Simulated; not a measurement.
# Cl2Si2N2H10, a composed functional: a self-consistent calculation at fixed positions

Program: an electronic-structure code (development build), plane waves with its own PAW datasets. The cell is a known structure type with other elements put in, at an estimated volume. It was generated, and needn't be a real material.

## Input

Lengths are in Å, energies in eV and positions fractional. Keys for the starting density, mixing and convergence are left out.

```yaml
crystal:
  lattice:
    - [3.534533, 3.123312, 0.0]
    - [3.534533, -3.123312, 0.0]
    - [0.0, 0.0, -8.744324]
  atoms:
    - { symbol: Cl, position: [0.65433, 0.34567, 0.15496] }
    - { symbol: Cl, position: [0.34567, 0.65433, 0.65496] }
    - { symbol: Si, position: [0.8555, 0.1445, 0.9748] }
    - { symbol: Si, position: [0.1445, 0.8555, 0.4748] }
    - { symbol: "N", position: [0.1028, 0.8972, 0.0465] }
    - { symbol: "N", position: [0.8972, 0.1028, 0.5465] }
    - { symbol: H, position: [0.97, 0.316, 0.908] }
    - { symbol: H, position: [0.03, 0.684, 0.408] }
    - { symbol: H, position: [0.684, 0.03, 0.908] }
    - { symbol: H, position: [0.316, 0.97, 0.408] }
    - { symbol: H, position: [0.212899, 0.787101, 0.951919] }
    - { symbol: H, position: [0.787101, 0.212899, 0.451919] }
    - { symbol: H, position: [0.011496, 0.7436, 0.116048] }
    - { symbol: H, position: [0.988504, 0.2564, 0.616048] }
    - { symbol: H, position: [0.2564, 0.988504, 0.116048] }
    - { symbol: H, position: [0.7436, 0.011496, 0.616048] }
kpoints:
  mp_grid: { grid: [4, 4, 2], shift: [0.5, 0.5, 0.5] }
magnetization:
  spin_polarized: false
scf:
  occupations: { method: fermi_dirac, width: 0.0358 }
  lower_state_search: "off"
hamiltonian:
  pseudopotentials: { kind: paw }
  xc: { exchange: rpbe, correlation: pbe }
basis:
  ecutwfc: 420
```

## Result

- Free energy: -4369.6267 eV per cell, -273.1017 eV per atom (its zero depends on the PAW datasets)
- Energy extrapolated to zero smearing: -4369.6145 eV per cell
- Valence electrons: 42
- k-points at the start of the run: 6
- Spin: not polarised

Electrons near each atom are the smooth valence density's integral over a sphere (radii in Å: Cl 1.28, Si 1.40, N 1.02, H 0.66). The spheres may overlap, only waves up to 11 Å⁻¹ are summed, and the values aren't ionic charges.

| Atom | Electrons |
|---|---|
| Cl 1 | 6.35 |
| Cl 2 | 6.35 |
| Si 3 | 5.51 |
| Si 4 | 5.51 |
| N 5 | 5.56 |
| N 6 | 5.56 |
| H 7 | 0.95 |
| H 8 | 0.95 |
| H 9 | 0.95 |
| H 10 | 0.95 |
| H 11 | 0.84 |
| H 12 | 0.84 |
| H 13 | 0.84 |
| H 14 | 0.84 |
| H 15 | 0.84 |
| H 16 | 0.84 |

Long-wave Fourier components of the smooth valence density, as its integral over the cell times exp(-iG·r), in electrons:

| h k l | d, Å | Re | Im |
|---|---|---|---|
| 0 1 0 | 4.681 | 6.36 | 0.00 |
| 1 0 0 | 4.681 | 6.36 | 0.00 |
| 0 0 2 | 4.372 | 10.1 | -11.4 |
| 0 1 1 | 4.127 | -3.08 | -2.12 |
| 0 1 -1 | 4.127 | 3.08 | -2.12 |
| 1 0 1 | 4.127 | 3.08 | 2.12 |
| 1 0 -1 | 4.127 | -3.08 | 2.12 |
| 1 1 0 | 3.534 | 19.6 | 0.00 |
| 0 1 2 | 3.195 | 8.42 | 1.27 |
| 0 1 -2 | 3.195 | 8.42 | -1.27 |
| 1 0 2 | 3.195 | 8.42 | 1.27 |
| 1 0 -2 | 3.195 | 8.42 | -1.27 |
| 1 -1 0 | 3.123 | -4.40 | 0.00 |
| 1 -1 1 | 2.941 | -10.1 | -7.81 |

This state isn't known to be the ground state.
